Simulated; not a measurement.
# Al2H6Pb3Mg6, PBE: a self-consistent calculation at fixed positions

Program: an electronic-structure code (development build), plane waves with its own PAW datasets. The cell is a stack of two films. It was generated, and needn't be a real material.

## Input

Lengths are in Å, energies in eV and positions fractional. Keys for the starting density, mixing and convergence are left out.

```yaml
crystal:
  lattice:
    - [4.625319, 0.138531, 0.131742]
    - [2.43263, 4.043495, 0.08468]
    - [0.491553, 0.081037, 17.923449]
  atoms:
    - { symbol: Al, position: [0.803365, 0.091707, 0.021495] }
    - { symbol: Al, position: [0.135228, 0.434064, 0.131895] }
    - { symbol: H, position: [0.405971, 0.518508, 0.184117] }
    - { symbol: H, position: [0.812848, 0.731145, 0.182931] }
    - { symbol: H, position: [0.12436, 0.142965, 0.182061] }
    - { symbol: H, position: [0.826169, 0.437644, 0.082067] }
    - { symbol: H, position: [0.450514, 0.175711, 0.07554] }
    - { symbol: H, position: [0.081542, 0.805822, 0.071071] }
    - { symbol: Pb, position: [0.785824, 0.224067, 0.368422] }
    - { symbol: Pb, position: [0.466429, 0.89685, 0.621692] }
    - { symbol: Pb, position: [0.125318, 0.594048, 0.866072] }
    - { symbol: Mg, position: [0.465087, 0.861657, 0.431372] }
    - { symbol: Mg, position: [0.148633, 0.582511, 0.67679] }
    - { symbol: Mg, position: [0.794587, 0.239815, 0.919588] }
    - { symbol: Mg, position: [0.123421, 0.570173, 0.301159] }
    - { symbol: Mg, position: [0.786949, 0.23352, 0.560162] }
    - { symbol: Mg, position: [0.45599, 0.894669, 0.800656] }
kpoints:
  mp_grid: { grid: [5, 5, 1], shift: [0.0, 0.5, 0.5] }
magnetization:
  spin_polarized: false
scf:
  occupations: { method: fermi_dirac }
  lower_state_search: "off"
hamiltonian:
  pseudopotentials: { kind: paw }
  xc: pbe
basis:
  ecutwfc: 420
```

## Result

- Free energy: -48425.6023 eV per cell, -2848.5648 eV per atom (its zero depends on the PAW datasets)
- Energy extrapolated to zero smearing: -48425.5219 eV per cell
- Valence electrons: 114
- k-points at the start of the run: 13
- Spin: not polarised

Electrons near each atom are the smooth valence density's integral over a sphere (radii in Å: Al 1.40, H 0.66, Pb 1.40, Mg 1.40). The spheres may overlap, only waves up to 11 Å⁻¹ are summed, and the values aren't ionic charges.

| Atom | Electrons |
|---|---|
| Al 1 | 2.47 |
| Al 2 | 2.55 |
| H 3 | 0.61 |
| H 4 | 0.66 |
| H 5 | 0.66 |
| H 6 | 0.64 |
| H 7 | 0.74 |
| H 8 | 0.73 |
| Pb 9 | 12.19 |
| Pb 10 | 12.27 |
| Pb 11 | 12.24 |
| Mg 12 | 8.84 |
| Mg 13 | 8.90 |
| Mg 14 | 9.38 |
| Mg 15 | 8.74 |
| Mg 16 | 8.86 |
| Mg 17 | 8.86 |

Long-wave Fourier components of the smooth valence density, as its integral over the cell times exp(-iG·r), in electrons:

| h k l | d, Å | Re | Im |
|---|---|---|---|
| 0 0 1 | 17.902 | -15.3 | 16.1 |
| 0 0 2 | 8.951 | -2.98 | 17.4 |
| 0 0 3 | 5.967 | 8.25 | 11.2 |
| 0 0 4 | 4.476 | -33.9 | -5.28 |
| 1 1 0 | 4.097 | 4.86 | 1.98 |
| 1 1 1 | 4.040 | 1.74 | 4.74 |
| 0 1 0 | 3.969 | -0.65 | 2.94 |
| 1 1 -1 | 3.948 | -2.48 | 17.4 |
| 1 0 0 | 3.889 | 0.20 | 0.16 |
| 0 1 1 | 3.880 | -20.0 | 2.53 |
| 0 1 -1 | 3.869 | 1.38 | -5.85 |
| 1 0 1 | 3.835 | 19.4 | -11.0 |
| 1 1 2 | 3.802 | 10.4 | -2.49 |
| 1 0 -1 | 3.767 | 4.02 | 3.31 |

This state isn't known to be the ground state.
